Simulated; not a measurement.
# O8Nb2In2, r2SCAN: a self-consistent calculation at fixed positions

Program: an electronic-structure code (development build), plane waves with its own PAW datasets. The cell is a known structure type with other elements put in, at an estimated volume. It was generated, and needn't be a real material.

## Input

Lengths are in Å, energies in eV and positions fractional. Keys for the starting density, mixing and convergence are left out.

```yaml
crystal:
  lattice:
    - [4.798839, 0.0, 0.0]
    - [0.0, 5.737574, 0.0]
    - [-0.127426, 0.0, 5.122023]
  atoms:
    - { symbol: O, position: [0.23977, 0.11908, 0.59863] }
    - { symbol: O, position: [0.76023, 0.11908, 0.90137] }
    - { symbol: O, position: [0.76023, 0.88092, 0.40137] }
    - { symbol: O, position: [0.23977, 0.88092, 0.09863] }
    - { symbol: O, position: [0.28482, 0.39701, 0.06319] }
    - { symbol: O, position: [0.71518, 0.39701, 0.43681] }
    - { symbol: O, position: [0.71518, 0.60299, 0.93681] }
    - { symbol: O, position: [0.28482, 0.60299, 0.56319] }
    - { symbol: Nb, position: [0.5, 0.67397, 0.25] }
    - { symbol: Nb, position: [0.5, 0.32603, 0.75] }
    - { symbol: In, position: [0.0, 0.17845, 0.25] }
    - { symbol: In, position: [0.0, 0.82155, 0.75] }
kpoints:
  mp_grid: { grid: [4, 3, 4], shift: [0.0, 0.5, 0.0] }
magnetization:
  spin_polarized: false
scf:
  occupations: { method: fermi_dirac }
  lower_state_search: "off"
hamiltonian:
  pseudopotentials: { kind: paw }
  xc: r2scan
basis:
  ecutwfc: 500
```

## Result

- Free energy: -24908.7929 eV per cell, -2075.7327 eV per atom (its zero depends on the PAW datasets)
- Energy extrapolated to zero smearing: -24908.7929 eV per cell
- Valence electrons: 100
- k-points at the start of the run: 20
- Spin: not polarised

Electrons near each atom are the smooth valence density's integral over a sphere (radii in Å: O 0.95, Nb 1.40, In 1.40). The spheres may overlap, only waves up to 11 Å⁻¹ are summed, and the values aren't ionic charges.

| Atom | Electrons |
|---|---|
| O 1 | 5.82 |
| O 2 | 5.82 |
| O 3 | 5.82 |
| O 4 | 5.82 |
| O 5 | 5.83 |
| O 6 | 5.83 |
| O 7 | 5.83 |
| O 8 | 5.83 |
| Nb 9 | 12.14 |
| Nb 10 | 12.14 |
| In 11 | 11.64 |
| In 12 | 11.64 |

Long-wave Fourier components of the smooth valence density, as its integral over the cell times exp(-iG·r), in electrons:

| h k l | d, Å | Re | Im |
|---|---|---|---|
| 0 1 0 | 5.738 | -1.63 | 0.00 |
| 1 0 0 | 4.797 | -2.29 | 0.00 |
| 0 1 1 | 3.821 | 1.85 | 0.00 |
| 0 1 -1 | 3.821 | -1.85 | 0.00 |
| 1 1 0 | 3.680 | 19.2 | 0.00 |
| 1 -1 0 | 3.680 | 19.2 | 0.00 |
| 1 1 -1 | 3.016 | 24.0 | 0.00 |
| 1 -1 -1 | 3.016 | -24.0 | 0.00 |
| 1 1 1 | 2.962 | -23.3 | 0.00 |
| 1 -1 1 | 2.962 | 23.3 | 0.00 |
| 0 2 0 | 2.869 | -10.2 | 0.00 |
| 0 0 2 | 2.561 | -7.43 | 0.00 |
| 0 2 1 | 2.503 | -3.70 | 0.00 |
| 0 2 -1 | 2.503 | 3.70 | 0.00 |

This state isn't known to be the ground state.
